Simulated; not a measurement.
# Na4HgBr2, PBE: a self-consistent calculation at fixed positions

Program: an electronic-structure code (development build), plane waves with its own PAW datasets. The cell is a known structure type with other elements put in, at an estimated volume. It was generated, and needn't be a real material.

## Input

Lengths are in Å, energies in eV and positions fractional. Keys for the starting density, mixing and convergence are left out.

```yaml
crystal:
  lattice:
    - [5.334811, 0.0, 0.0]
    - [-2.667406, 4.620087, 0.0]
    - [0.0, -3.080055, 9.035868]
  atoms:
    - { symbol: Na, position: [0.2075, 0.415, 0.6225] }
    - { symbol: Na, position: [0.7925, 0.585, 0.3775] }
    - { symbol: Hg, position: [0.0, 0.0, 0.0] }
    - { symbol: Br, position: [0.0933, 0.1866, 0.2799] }
    - { symbol: Br, position: [0.9067, 0.8134, 0.7201] }
    - { symbol: Na, position: [0.4019, 0.8038, 0.2057] }
    - { symbol: Na, position: [0.5981, 0.1962, 0.7943] }
kpoints:
  mp_grid: { grid: [4, 4, 2], shift: [0.0, 0.0, 0.5] }
magnetization:
  spin_polarized: false
scf:
  occupations: { method: methfessel_paxton, width: 0.0995 }
  lower_state_search: "off"
hamiltonian:
  pseudopotentials: { kind: paw }
  xc: pbe
basis:
  ecutwfc: 420
```

## Result

- Free energy: -25327.5985 eV per cell, -3618.2284 eV per atom (its zero depends on the PAW datasets)
- Energy extrapolated to zero smearing: -25327.5980 eV per cell
- Valence electrons: 70
- k-points at the start of the run: 10
- Spin: not polarised

Electrons near each atom are the smooth valence density's integral over a sphere (radii in Å: Na 1.40, Hg 1.40, Br 1.40). The spheres may overlap, only waves up to 11 Å⁻¹ are summed, and the values aren't ionic charges.

| Atom | Electrons |
|---|---|
| Na 1 | 8.19 |
| Na 2 | 8.19 |
| Hg 3 | 18.66 |
| Br 4 | 6.15 |
| Br 5 | 6.15 |
| Na 6 | 8.18 |
| Na 7 | 8.18 |

Long-wave Fourier components of the smooth valence density, as its integral over the cell times exp(-iG·r), in electrons:

| h k l | d, Å | Re | Im |
|---|---|---|---|
| 0 0 1 | 9.036 | 9.05 | 0.00 |
| 0 1 -1 | 4.554 | 15.7 | 0.00 |
| 1 0 0 | 4.554 | 15.7 | 0.00 |
| 1 -1 0 | 4.554 | 15.7 | 0.00 |
| 0 0 2 | 4.518 | -4.72 | 0.00 |
| 1 0 -1 | 4.373 | 11.4 | 0.00 |
| 1 -1 1 | 4.373 | 11.4 | 0.00 |
| 0 1 0 | 4.373 | 11.5 | 0.00 |
| 0 1 -2 | 3.817 | 4.67 | 0.00 |
| 1 0 1 | 3.817 | 4.66 | 0.00 |
| 1 -1 -1 | 3.817 | 4.66 | 0.00 |
| 1 0 -2 | 3.516 | 34.4 | 0.00 |
| 1 -1 2 | 3.516 | 34.4 | 0.00 |
| 0 1 1 | 3.516 | 34.4 | 0.00 |

This state isn't known to be the ground state.
